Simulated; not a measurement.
# Se8Re4, a composed functional: a self-consistent calculation at fixed positions

Program: an electronic-structure code (development build), plane waves with its own PAW datasets. The cell matches entry 1539953 of the Crystallography Open Database, at 0.975 times its volume per atom.

## Input

Lengths are in Å, energies in eV and positions fractional. Keys for the starting density, mixing and convergence are left out.

```yaml
crystal:
  lattice:
    - [6.660137, 0.0, 0.0]
    - [-3.168087, 5.729533, 0.0]
    - [-0.211903, -2.077574, 6.336789]
  atoms:
    - { symbol: Se, position: [0.36, 0.4875, 0.2228] }
    - { symbol: Se, position: [0.64, 0.5125, 0.7772] }
    - { symbol: Re, position: [0.302, 0.3038, 0.4937] }
    - { symbol: Re, position: [0.698, 0.6962, 0.5063] }
    - { symbol: Se, position: [0.362, 0.983, 0.222] }
    - { symbol: Se, position: [0.638, 0.017, 0.778] }
    - { symbol: Se, position: [0.1221, 0.9893, 0.7089] }
    - { symbol: Se, position: [0.8779, 0.0107, 0.2911] }
    - { symbol: Se, position: [0.1221, 0.4893, 0.7089] }
    - { symbol: Se, position: [0.8779, 0.5107, 0.2911] }
    - { symbol: Re, position: [0.3027, 0.7474, 0.4943] }
    - { symbol: Re, position: [0.6973, 0.2526, 0.5057] }
kpoints:
  mp_grid: { grid: [3, 4, 3], shift: [0.0, 0.0, 0.0] }
magnetization:
  spin_polarized: false
scf:
  occupations: { method: tetrahedron }
  lower_state_search: "off"
hamiltonian:
  pseudopotentials: { kind: paw }
  xc: { exchange: r2scan, correlation: pbe }
basis:
  ecutwfc: 500
```

## Result

- Free energy: -87340.4743 eV per cell, -7278.3729 eV per atom (its zero depends on the PAW datasets)
- Valence electrons: 188
- k-points at the start of the run: 19
- Spin: not polarised

Electrons near each atom are the smooth valence density's integral over a sphere (radii in Å: Se 1.40, Re 1.40). The spheres may overlap, only waves up to 11 Å⁻¹ are summed, and the values aren't ionic charges.

| Atom | Electrons |
|---|---|
| Se 1 | 15.53 |
| Se 2 | 15.53 |
| Re 3 | 14.05 |
| Re 4 | 14.05 |
| Se 5 | 15.20 |
| Se 6 | 15.20 |
| Se 7 | 15.19 |
| Se 8 | 15.19 |
| Se 9 | 15.44 |
| Se 10 | 15.44 |
| Re 11 | 13.97 |
| Re 12 | 13.97 |

Long-wave Fourier components of the smooth valence density, as its integral over the cell times exp(-iG·r), in electrons:

| h k l | d, Å | Re | Im |
|---|---|---|---|
| 0 0 1 | 6.337 | -56.3 | 0.00 |
| 1 0 0 | 5.728 | -11.7 | 0.00 |
| 1 -1 0 | 5.630 | 0.74 | 0.00 |
| 0 1 0 | 5.444 | -8.54 | 0.00 |
| 0 1 -1 | 4.964 | 7.68 | 0.00 |
| 1 0 -1 | 4.703 | 5.07 | 0.00 |
| 1 -1 1 | 4.538 | -0.51 | 0.00 |
| 1 -1 -1 | 3.943 | -2.49 | 0.00 |
| 1 0 1 | 3.906 | -6.81 | 0.00 |
| 0 1 1 | 3.611 | 7.59 | 0.00 |
| 2 -1 0 | 3.328 | 6.99 | 0.00 |
| 1 1 -1 | 3.269 | -3.11 | 0.00 |
| 1 1 0 | 3.213 | 3.35 | 0.00 |
| 0 1 -2 | 3.207 | -6.35 | 0.00 |

This state isn't known to be the ground state.
